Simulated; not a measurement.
# O2Cs2Cu2, HSE06: a self-consistent calculation at fixed positions

Program: an electronic-structure code (development build), plane waves with its own PAW datasets. The cell matches entry 1536681 of the Crystallography Open Database, at 1.000 times its volume per atom.

## Input

Lengths are in Å, energies in eV and positions fractional. Keys for the starting density, mixing and convergence are left out.

```yaml
crystal:
  lattice:
    - [-5.08629549, 0.0, 0.0]
    - [0.0, -5.11929741, 2.94967136]
    - [0.0, 5.11929741, 2.94967136]
  atoms:
    - { symbol: O, position: [0.75, 0.1337, 0.8679] }
    - { symbol: O, position: [0.25, 0.8679, 0.1337] }
    - { symbol: Cs, position: [0.75, 0.6725, 0.3275] }
    - { symbol: Cs, position: [0.25, 0.3275, 0.6725] }
    - { symbol: Cu, position: [0.0, 0.0062, 0.0062], spin: 1.0 }
    - { symbol: Cu, position: [0.5, 0.0062, 0.0062], spin: 1.0 }
kpoints:
  mp_grid: { grid: [2, 2, 2], shift: [0, 0, 0] }
magnetization:
  spin_polarized: true
scf:
  occupations: { method: gaussian, width: 0.0108 }
hamiltonian:
  pseudopotentials: { kind: paw }
  xc: hse06
basis:
  ecutwfc: 420
```

## Result

The hybrid ran on the mesh above. Its free energy and density were then corrected to a 4×4×4 mesh, by adding the change that a PBE run showed between the two meshes.

- Free energy: -25734.9117 eV per cell, -4289.1519 eV per atom (its zero depends on the PAW datasets)
- Valence electrons: 68
- k-points at the start of the run: 6
- Spin: collinear, with every site's spin moment under 0.01 μB

Electrons near each atom are the smooth valence density's integral over a sphere (radii in Å: O 0.95, Cs 1.40, Cu 1.40). The spheres may overlap, only waves up to 11 Å⁻¹ are summed, and the values aren't ionic charges.

| Atom | Electrons |
|---|---|
| O 1 | 5.65 |
| O 2 | 5.65 |
| Cs 3 | 6.72 |
| Cs 4 | 6.72 |
| Cu 5 | 19.09 |
| Cu 6 | 19.09 |

Long-wave Fourier components of the smooth valence density, as the integral over the cell of the density times exp(-iG·r), in electrons:

| h k l | d, Å | Re | Im |
|---|---|---|---|
| 0 1 -1 | 5.119 | 26.4 | 0.00 |
| 0 0 1 | 5.112 | 36.4 | -1.38 |
| 0 1 0 | 5.112 | 36.4 | -1.38 |
| 1 1 -1 | 3.608 | 17.0 | 0.00 |
| 1 -1 1 | 3.608 | -17.0 | 0.00 |
| 1 0 1 | 3.606 | -0.23 | 0.03 |
| 1 0 -1 | 3.606 | 0.23 | 0.03 |
| 1 1 0 | 3.606 | 0.23 | -0.03 |
| 1 -1 0 | 3.606 | -0.23 | -0.03 |
| 0 1 -2 | 2.954 | 27.4 | 1.10 |
| 0 2 -1 | 2.954 | 27.4 | -1.10 |
| 0 1 1 | 2.950 | 43.4 | -2.34 |
| 0 2 -2 | 2.560 | 17.6 | 0.00 |
| 0 0 2 | 2.556 | 23.7 | -2.08 |

This state isn't known to be the ground state.
